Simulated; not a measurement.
# Mg6Ce2, PBE: a self-consistent calculation at fixed positions

Program: an electronic-structure code (development build), plane waves with its own PAW datasets. The cell is strained, with displaced atoms. It was generated, and needn't be a real material.

## Input

Lengths are in Å, energies in eV and positions fractional. Keys for the starting density, mixing and convergence are left out.

```yaml
crystal:
  lattice:
    - [-3.729439, 7.39313, 3.666127]
    - [3.733385, -0.009839, 3.68975]
    - [3.732261, 3.702334, -0.008716]
  atoms:
    - { symbol: Mg, position: [0.144045, 0.37168, 0.303647] }
    - { symbol: Mg, position: [0.639829, 0.945907, 0.195917] }
    - { symbol: Mg, position: [0.37483, 0.097627, 0.765294] }
    - { symbol: Mg, position: [0.878364, 0.633039, 0.725761] }
    - { symbol: Mg, position: [0.257218, 0.757393, 0.518532] }
    - { symbol: Mg, position: [0.750769, 0.280123, 0.460179] }
    - { symbol: Ce, position: [0.001515, 0.018152, 0.992233] }
    - { symbol: Ce, position: [0.536348, 0.52215, 0.98196] }
kpoints:
  mp_grid: { grid: [2, 4, 4], shift: [0.0, 0.0, 0.0] }
magnetization:
  spin_polarized: false
scf:
  occupations: { method: fermi_dirac }
  lower_state_search: "off"
hamiltonian:
  pseudopotentials: { kind: paw }
  xc: pbe
basis:
  ecutwfc: 420
```

## Result

- Free energy: -24693.8216 eV per cell, -3086.7277 eV per atom (its zero depends on the PAW datasets)
- Energy extrapolated to zero smearing: -24693.5395 eV per cell
- Valence electrons: 84
- k-points at the start of the run: 20
- Spin: not polarised

Electrons near each atom are the smooth valence density's integral over a sphere (radii in Å: Mg 1.40, Ce 1.40). The spheres may overlap, only waves up to 11 Å⁻¹ are summed, and the values aren't ionic charges.

| Atom | Electrons |
|---|---|
| Mg 1 | 8.93 |
| Mg 2 | 9.01 |
| Mg 3 | 8.91 |
| Mg 4 | 9.00 |
| Mg 5 | 8.84 |
| Mg 6 | 8.88 |
| Ce 7 | 9.38 |
| Ce 8 | 9.39 |

Long-wave Fourier components of the smooth valence density, as its integral over the cell times exp(-iG·r), in electrons:

| h k l | d, Å | Re | Im |
|---|---|---|---|
| 1 0 0 | 8.542 | -0.15 | 2.01 |
| 0 1 1 | 4.492 | -0.24 | 0.61 |
| 1 0 1 | 4.473 | -1.50 | 4.44 |
| 0 1 0 | 4.462 | 2.15 | -1.53 |
| 1 -1 0 | 4.290 | -4.75 | -1.88 |
| 0 0 1 | 4.288 | -2.15 | 0.91 |
| 1 1 1 | 4.274 | 4.30 | -1.99 |
| 2 0 0 | 4.271 | -5.88 | -2.14 |
| 1 -1 -1 | 3.732 | -3.16 | -0.61 |
| 2 0 1 | 3.702 | -2.61 | 1.28 |
| 1 1 0 | 3.688 | -2.67 | -1.21 |
| 2 -1 0 | 3.412 | 5.71 | 0.53 |
| 1 0 -1 | 3.406 | -6.66 | 4.13 |
| 2 1 1 | 3.384 | 3.49 | -0.07 |

This state isn't known to be the ground state.
